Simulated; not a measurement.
# InSAu2, HSE06 with spin-orbit coupling: a self-consistent calculation at fixed positions

Program: an electronic-structure code (development build), plane waves with its own PAW datasets. The cell is a known structure type with other elements put in, then strained and with its atoms displaced. It was generated, and needn't be a real material.

## Input

Lengths are in Å, energies in eV and positions fractional. Keys for the starting density, mixing and convergence are left out.

```yaml
crystal:
  lattice:
    - [-0.110524, 3.352907, 3.382685]
    - [3.287204, -0.000753, 3.272914]
    - [3.280902, 3.236835, 0.005548]
  atoms:
    - { symbol: In, position: [0.023162, 0.96938, 0.01611] }
    - { symbol: S, position: [0.469763, 0.528804, 0.56448] }
    - { symbol: Au, position: [0.223135, 0.272007, 0.278937] }
    - { symbol: Au, position: [0.722995, 0.777819, 0.733296] }
kpoints:
  mp_grid: { grid: [3, 3, 3], shift: [0, 0, 0] }
magnetization:
  noncollinear: true
  spin_orbit: true
scf:
  occupations: { method: fermi_dirac }
hamiltonian:
  pseudopotentials: { kind: paw_fr }
  xc: hse06
basis:
  ecutwfc: 420
```

## Result

The hybrid ran on the mesh above. Its free energy and density were then corrected to a 5×5×5 mesh, by adding the change that a PBE run showed between the two meshes.

- Free energy: -32832.0806 eV per cell, -8208.0202 eV per atom (its zero depends on the PAW datasets)
- Valence electrons: 57
- k-points at the start of the run: 14
- Spin: spinor wavefunctions, with every site's spin moment under 0.01 μB

Electrons near each atom are the smooth valence density's integral over a sphere (radii in Å: In 1.40, S 1.32, Au 1.40). The spheres may overlap, only waves up to 11 Å⁻¹ are summed, and the values aren't ionic charges.

| Atom | Electrons |
|---|---|
| In 1 | 11.54 |
| S 2 | 5.17 |
| Au 3 | 17.85 |
| Au 4 | 17.85 |

Long-wave Fourier components of the smooth valence density, as its integral over the cell times exp(-iG·r), in electrons:

| h k l | d, Å | Re | Im |
|---|---|---|---|
| 1 0 0 | 3.963 | 5.49 | -2.03 |
| 0 1 0 | 3.792 | 5.81 | 2.26 |
| 1 1 1 | 3.792 | 9.16 | 0.77 |
| 0 0 1 | 3.782 | 1.69 | 0.61 |
| 0 1 1 | 3.337 | -14.1 | 4.02 |
| 1 1 0 | 3.322 | -14.3 | 0.09 |
| 1 0 1 | 3.292 | -14.0 | -5.91 |
| 1 0 -1 | 2.391 | 25.0 | 4.34 |
| 1 -1 0 | 2.385 | 24.4 | 4.46 |
| 2 1 1 | 2.379 | 25.3 | 1.13 |
| 1 2 1 | 2.319 | 24.2 | -3.16 |
| 1 1 2 | 2.304 | 23.4 | -2.94 |
| 0 1 -1 | 2.300 | 23.9 | -0.10 |
| 1 -1 -1 | 2.052 | 2.48 | -2.42 |

This state isn't known to be the ground state.
